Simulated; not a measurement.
# Co4C4O12, PBE +U: a self-consistent calculation at fixed positions

Program: an electronic-structure code (development build), plane waves with its own PAW datasets. The cell matches entry 9000101 of the Crystallography Open Database, at 1.045 times its volume per atom.

## Input

Lengths are in Å, energies in eV and positions fractional. Keys for the starting density, mixing and convergence are left out.

```yaml
crystal:
  lattice:
    - [2.36369566, 1.36468272, 5.06016898]
    - [-2.36369566, 1.36468272, 5.06016898]
    - [0.0, -5.45873087, 10.12033797]
  atoms:
    - { symbol: Co, position: [0.0, 0.0, 0.0], spin: 3.0 }
    - { symbol: Co, position: [0.0, 0.0, 0.5], spin: 3.0 }
    - { symbol: Co, position: [0.5, 0.5, 0.25], spin: -3.0 }
    - { symbol: Co, position: [0.5, 0.5, 0.75], spin: -3.0 }
    - { symbol: C, position: [0.25, 0.25, 0.125] }
    - { symbol: C, position: [0.25, 0.25, 0.625] }
    - { symbol: C, position: [0.75, 0.75, 0.375] }
    - { symbol: C, position: [0.75, 0.75, 0.875] }
    - { symbol: O, position: [0.5261, 0.9739, 0.125] }
    - { symbol: O, position: [0.5261, 0.9739, 0.625] }
    - { symbol: O, position: [0.25, 0.5261, 0.48695] }
    - { symbol: O, position: [0.25, 0.5261, 0.98695] }
    - { symbol: O, position: [0.9739, 0.25, 0.26305] }
    - { symbol: O, position: [0.9739, 0.25, 0.76305] }
    - { symbol: O, position: [0.4739, 0.0261, 0.375] }
    - { symbol: O, position: [0.4739, 0.0261, 0.875] }
    - { symbol: O, position: [0.75, 0.4739, 0.01305] }
    - { symbol: O, position: [0.75, 0.4739, 0.51305] }
    - { symbol: O, position: [0.0261, 0.75, 0.23695] }
    - { symbol: O, position: [0.0261, 0.75, 0.73695] }
kpoints:
  mp_grid: { grid: [5, 5, 3], shift: [0.5, 0.5, 0.0] }
magnetization:
  spin_polarized: true
scf:
  occupations: { method: fermi_dirac }
hamiltonian:
  pseudopotentials: { kind: paw }
  xc: pbe
  hubbard:
    projectors: all-electron-ortho-atomic
    sites: [{ species: Co, l: d, u: 7.42, j: 0.89 }]
basis:
  ecutwfc: 420
```

## Result

- Free energy: -28307.5370 eV per cell, -1415.3769 eV per atom (its zero depends on the PAW datasets)
- Energy extrapolated to zero smearing: -28307.5370 eV per cell
- Valence electrons: 156
- k-points at the start of the run: 38
- Spin: collinear
- Total spin moment of the cell: about 0.0 μB

Electrons near each atom are the smooth valence density's integral over a sphere (radii in Å: Co 1.39, C 1.06, O 0.95). The spheres may overlap, only waves up to 11 Å⁻¹ are summed, and the values aren't ionic charges. The spin moments are the program's own, from other spheres that don't overlap.

| Atom | Electrons | Spin moment, μB |
|---|---|---|
| Co 1 | 16.20 | 2.68 |
| Co 2 | 16.20 | 2.68 |
| Co 3 | 16.20 | -2.68 |
| Co 4 | 16.20 | -2.68 |
| C 5 | 5.74 | 0.00 |
| C 6 | 5.74 | 0.00 |
| C 7 | 5.74 | 0.00 |
| C 8 | 5.74 | 0.00 |
| O 9 | 5.95 | 0.00 |
| O 10 | 5.95 | 0.00 |
| O 11 | 5.95 | 0.00 |
| O 12 | 5.95 | 0.00 |
| O 13 | 5.95 | 0.00 |
| O 14 | 5.95 | 0.00 |
| O 15 | 5.95 | 0.00 |
| O 16 | 5.95 | 0.00 |
| O 17 | 5.95 | 0.00 |
| O 18 | 5.95 | 0.00 |
| O 19 | 5.95 | 0.00 |
| O 20 | 5.95 | 0.00 |

Long-wave Fourier components of the smooth valence density, as its integral over the cell times exp(-iG·r), in electrons:

| h k l | d, Å | Re | Im |
|---|---|---|---|
| 1 1 0 | 3.603 | 30.8 | 0.00 |
| 0 1 2 | 3.603 | 30.8 | 0.00 |
| 1 0 2 | 3.603 | 30.8 | 0.00 |
| 1 1 4 | 2.783 | 66.4 | 0.00 |
| 1 2 2 | 2.783 | 66.4 | 0.00 |
| 2 1 2 | 2.783 | 66.4 | 0.00 |
| 2 2 4 | 2.530 | -8.54 | 0.00 |
| 0 1 -2 | 2.364 | 30.1 | 0.00 |
| 1 0 -2 | 2.364 | 30.1 | 0.00 |
| 1 -1 0 | 2.364 | 30.1 | 0.00 |
| 0 1 4 | 2.142 | -30.3 | 0.00 |
| 1 0 4 | 2.142 | 30.3 | 0.00 |
| 1 2 0 | 2.142 | -30.3 | 0.00 |
| 2 1 0 | 2.142 | 30.3 | 0.00 |

This state isn't known to be the ground state.
